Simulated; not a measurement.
# Rh8Se4, a composed functional: a self-consistent calculation at fixed positions

Program: an electronic-structure code (development build), plane waves with its own PAW datasets. The cell is a known structure type with other elements put in, at an estimated volume. It was generated, and needn't be a real material.

## Input

Lengths are in Å, energies in eV and positions fractional. Keys for the starting density, mixing and convergence are left out.

```yaml
crystal:
  lattice:
    - [2.625127, 4.546851, 0.0]
    - [-2.625127, 4.546851, 0.0]
    - [0.0, 0.0, 8.724345]
  atoms:
    - { symbol: Rh, position: [0.0, 0.0, 0.0] }
    - { symbol: Rh, position: [0.0, 0.0, 0.5] }
    - { symbol: Rh, position: [0.833, 0.833, 0.25] }
    - { symbol: Rh, position: [0.167, 0.666, 0.75] }
    - { symbol: Rh, position: [0.334, 0.833, 0.25] }
    - { symbol: Rh, position: [0.167, 0.167, 0.75] }
    - { symbol: Rh, position: [0.833, 0.334, 0.25] }
    - { symbol: Rh, position: [0.666, 0.167, 0.75] }
    - { symbol: Se, position: [0.3333, 0.3334, 0.056] }
    - { symbol: Se, position: [0.6666, 0.6667, 0.556] }
    - { symbol: Se, position: [0.3333, 0.3334, 0.444] }
    - { symbol: Se, position: [0.6667, 0.6667, 0.944] }
kpoints:
  mp_grid: { grid: [4, 4, 2], shift: [0.0, 0.0, 0.5] }
magnetization:
  spin_polarized: false
scf:
  occupations: { method: fermi_dirac }
  lower_state_search: "off"
hamiltonian:
  pseudopotentials: { kind: paw }
  xc: { exchange: { slater: 0.28, rpbe: 0.72 }, correlation: pbe }
basis:
  ecutwfc: 420
```

## Result

- Free energy: -72623.2198 eV per cell, -6051.9350 eV per atom (its zero depends on the PAW datasets)
- Energy extrapolated to zero smearing: -72622.8969 eV per cell
- Valence electrons: 200
- k-points at the start of the run: 10
- Spin: not polarised

Electrons near each atom are the smooth valence density's integral over a sphere (radii in Å: Rh 1.40, Se 1.40). The spheres may overlap, only waves up to 11 Å⁻¹ are summed, and the values aren't ionic charges.

| Atom | Electrons |
|---|---|
| Rh 1 | 16.15 |
| Rh 2 | 16.15 |
| Rh 3 | 16.22 |
| Rh 4 | 16.22 |
| Rh 5 | 16.22 |
| Rh 6 | 16.22 |
| Rh 7 | 16.22 |
| Rh 8 | 16.22 |
| Se 9 | 14.63 |
| Se 10 | 14.63 |
| Se 11 | 14.63 |
| Se 12 | 14.63 |

Long-wave Fourier components of the smooth valence density, as its integral over the cell times exp(-iG·r), in electrons:

| h k l | d, Å | Re | Im |
|---|---|---|---|
| 0 1 0 | 4.547 | 14.5 | 0.01 |
| 1 0 0 | 4.547 | 14.5 | 0.00 |
| 1 1 0 | 4.547 | 14.5 | 0.00 |
| 0 0 2 | 4.362 | -14.3 | 0.00 |
| 0 1 1 | 4.032 | 7.48 | 0.00 |
| 0 1 -1 | 4.032 | -7.48 | 0.00 |
| 1 1 1 | 4.032 | -7.48 | 0.00 |
| 1 1 -1 | 4.032 | 7.47 | 0.01 |
| 1 0 1 | 4.032 | 7.48 | 0.00 |
| 1 0 -1 | 4.032 | -7.47 | 0.01 |
| 0 1 2 | 3.148 | -5.72 | 0.01 |
| 0 1 -2 | 3.148 | -5.72 | 0.01 |
| 1 1 2 | 3.148 | -5.72 | 0.00 |
| 1 1 -2 | 3.148 | -5.71 | 0.01 |

This state isn't known to be the ground state.
